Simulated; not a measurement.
# Ni6Se4, PBE: a self-consistent calculation at fixed positions

Program: an electronic-structure code (development build), plane waves with its own PAW datasets. The cell is a crystal's, with a point defect. It was generated, and needn't be a real material.

## Input

Lengths are in Å, energies in eV and positions fractional. Keys for the starting density, mixing and convergence are left out.

```yaml
crystal:
  lattice:
    - [4.191367, -0.000192, 0.066221]
    - [-0.030914, 4.170876, -0.040789]
    - [0.070993, -0.142199, 8.239623]
  atoms:
    - { symbol: Ni, position: [0.004398, 0.264227, 0.384762] }
    - { symbol: Ni, position: [0.9968, 0.231229, 0.852665] }
    - { symbol: Ni, position: [0.784503, 0.012092, 0.144819] }
    - { symbol: Se, position: [0.761629, 0.003779, 0.640831] }
    - { symbol: Ni, position: [0.22469, 0.748129, 0.986367] }
    - { symbol: Ni, position: [0.237293, 0.758249, 0.525762] }
    - { symbol: Ni, position: [0.279878, 0.254902, 0.130275] }
    - { symbol: Se, position: [0.290468, 0.289061, 0.607502] }
    - { symbol: Se, position: [0.751268, 0.693856, 0.372555] }
    - { symbol: Se, position: [0.725121, 0.763205, 0.884209] }
kpoints:
  mp_grid: { grid: [4, 4, 3], shift: [0.5, 0.0, 0.0] }
magnetization:
  spin_polarized: false
scf:
  occupations: { method: fermi_dirac }
  lower_state_search: "off"
hamiltonian:
  pseudopotentials: { kind: paw }
  xc: pbe
basis:
  ecutwfc: 420
```

## Result

- Free energy: -56909.6499 eV per cell, -5690.9650 eV per atom (its zero depends on the PAW datasets)
- Energy extrapolated to zero smearing: -56909.4734 eV per cell
- Valence electrons: 172
- k-points at the start of the run: 24
- Spin: not polarised

Electrons near each atom are the smooth valence density's integral over a sphere (radii in Å: Ni 1.38, Se 1.40). The spheres may overlap, only waves up to 11 Å⁻¹ are summed, and the values aren't ionic charges.

| Atom | Electrons |
|---|---|
| Ni 1 | 18.29 |
| Ni 2 | 18.12 |
| Ni 3 | 17.84 |
| Se 4 | 15.74 |
| Ni 5 | 17.94 |
| Ni 6 | 18.33 |
| Ni 7 | 17.61 |
| Se 8 | 15.78 |
| Se 9 | 15.45 |
| Se 10 | 15.58 |

Long-wave Fourier components of the smooth valence density, as its integral over the cell times exp(-iG·r), in electrons:

| h k l | d, Å | Re | Im |
|---|---|---|---|
| 0 0 1 | 8.236 | -0.44 | 0.58 |
| 1 0 0 | 4.191 | 30.8 | -5.03 |
| 0 1 0 | 4.170 | 22.2 | -4.37 |
| 0 0 2 | 4.118 | 23.8 | -1.96 |
| 1 0 1 | 3.772 | 2.10 | 0.77 |
| 0 1 -1 | 3.761 | 13.9 | -0.23 |
| 1 0 -1 | 3.699 | -3.28 | 2.05 |
| 0 1 1 | 3.680 | 2.57 | 4.25 |
| 1 0 2 | 2.973 | -23.8 | -5.60 |
| 0 1 -2 | 2.970 | 11.4 | 51.5 |
| 1 -1 0 | 2.966 | 20.6 | 43.9 |
| 1 1 0 | 2.946 | -11.3 | 3.01 |
| 1 0 -2 | 2.902 | 22.5 | -57.7 |
| 0 1 2 | 2.891 | -22.7 | 4.65 |

This state isn't known to be the ground state.
